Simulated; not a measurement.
# Zn8Y4, r2SCAN: a self-consistent calculation at fixed positions

Program: an electronic-structure code (development build), plane waves with its own PAW datasets. The cell is a known structure type with other elements put in, then strained and with its atoms displaced. It was generated, and needn't be a real material.

## Input

Lengths are in Å, energies in eV and positions fractional. Keys for the starting density, mixing and convergence are left out.

```yaml
crystal:
  lattice:
    - [2.870727, 4.90377, 0.017574]
    - [-3.130478, 5.053737, 0.057034]
    - [-0.063845, 0.069693, 9.602334]
  atoms:
    - { symbol: Zn, position: [0.833305, 0.82824, 0.24586] }
    - { symbol: Zn, position: [0.162388, 0.694414, 0.744351] }
    - { symbol: Zn, position: [0.321977, 0.843767, 0.24592] }
    - { symbol: Zn, position: [0.163712, 0.170326, 0.750773] }
    - { symbol: Zn, position: [0.843209, 0.309373, 0.251654] }
    - { symbol: Zn, position: [0.653281, 0.189733, 0.747957] }
    - { symbol: Zn, position: [0.999613, 0.006103, 0.00857] }
    - { symbol: Zn, position: [0.000197, 0.003314, 0.505621] }
    - { symbol: "Y", position: [0.31923, 0.33387, 0.062026] }
    - { symbol: "Y", position: [0.683712, 0.656596, 0.552736] }
    - { symbol: "Y", position: [0.331072, 0.335841, 0.438586] }
    - { symbol: "Y", position: [0.650772, 0.690309, 0.933478] }
kpoints:
  mp_grid: { grid: [4, 4, 2], shift: [0.0, 0.0, 0.5] }
magnetization:
  spin_polarized: false
scf:
  occupations: { method: gaussian, width: 0.058 }
  lower_state_search: "off"
hamiltonian:
  pseudopotentials: { kind: paw }
  xc: r2scan
basis:
  ecutwfc: 500
```

## Result

- Free energy: -42045.8949 eV per cell, -3503.8246 eV per atom (its zero depends on the PAW datasets)
- Energy extrapolated to zero smearing: -42045.8842 eV per cell
- Valence electrons: 140
- k-points at the start of the run: 16
- Spin: not polarised

Electrons near each atom are the smooth valence density's integral over a sphere (radii in Å: Zn 1.40, Y 1.40). The spheres may overlap, only waves up to 11 Å⁻¹ are summed, and the values aren't ionic charges.

| Atom | Electrons |
|---|---|
| Zn 1 | 11.05 |
| Zn 2 | 11.05 |
| Zn 3 | 11.06 |
| Zn 4 | 11.04 |
| Zn 5 | 11.05 |
| Zn 6 | 11.03 |
| Zn 7 | 11.06 |
| Zn 8 | 11.05 |
| Y 9 | 8.66 |
| Y 10 | 8.67 |
| Y 11 | 8.67 |
| Y 12 | 8.65 |

Long-wave Fourier components of the smooth valence density, as its integral over the cell times exp(-iG·r), in electrons:

| h k l | d, Å | Re | Im |
|---|---|---|---|
| 0 0 1 | 9.601 | -0.37 | -0.47 |
| 0 1 0 | 5.254 | 17.5 | -1.19 |
| 1 0 0 | 5.023 | 17.0 | -1.34 |
| 1 1 0 | 4.974 | 16.4 | -1.40 |
| 0 0 2 | 4.801 | -18.8 | -2.63 |
| 0 1 1 | 4.646 | 8.85 | -0.80 |
| 0 1 -1 | 4.573 | -4.97 | 1.88 |
| 1 0 -1 | 4.457 | -8.19 | 0.82 |
| 1 0 1 | 4.444 | 6.58 | -2.91 |
| 1 1 1 | 4.442 | -7.53 | 0.50 |
| 1 1 -1 | 4.391 | 5.93 | -1.67 |
| 0 1 2 | 3.577 | -0.66 | -1.03 |
| 0 1 -2 | 3.512 | -1.09 | 2.18 |
| 1 1 2 | 3.479 | -0.84 | -2.11 |

This state isn't known to be the ground state.
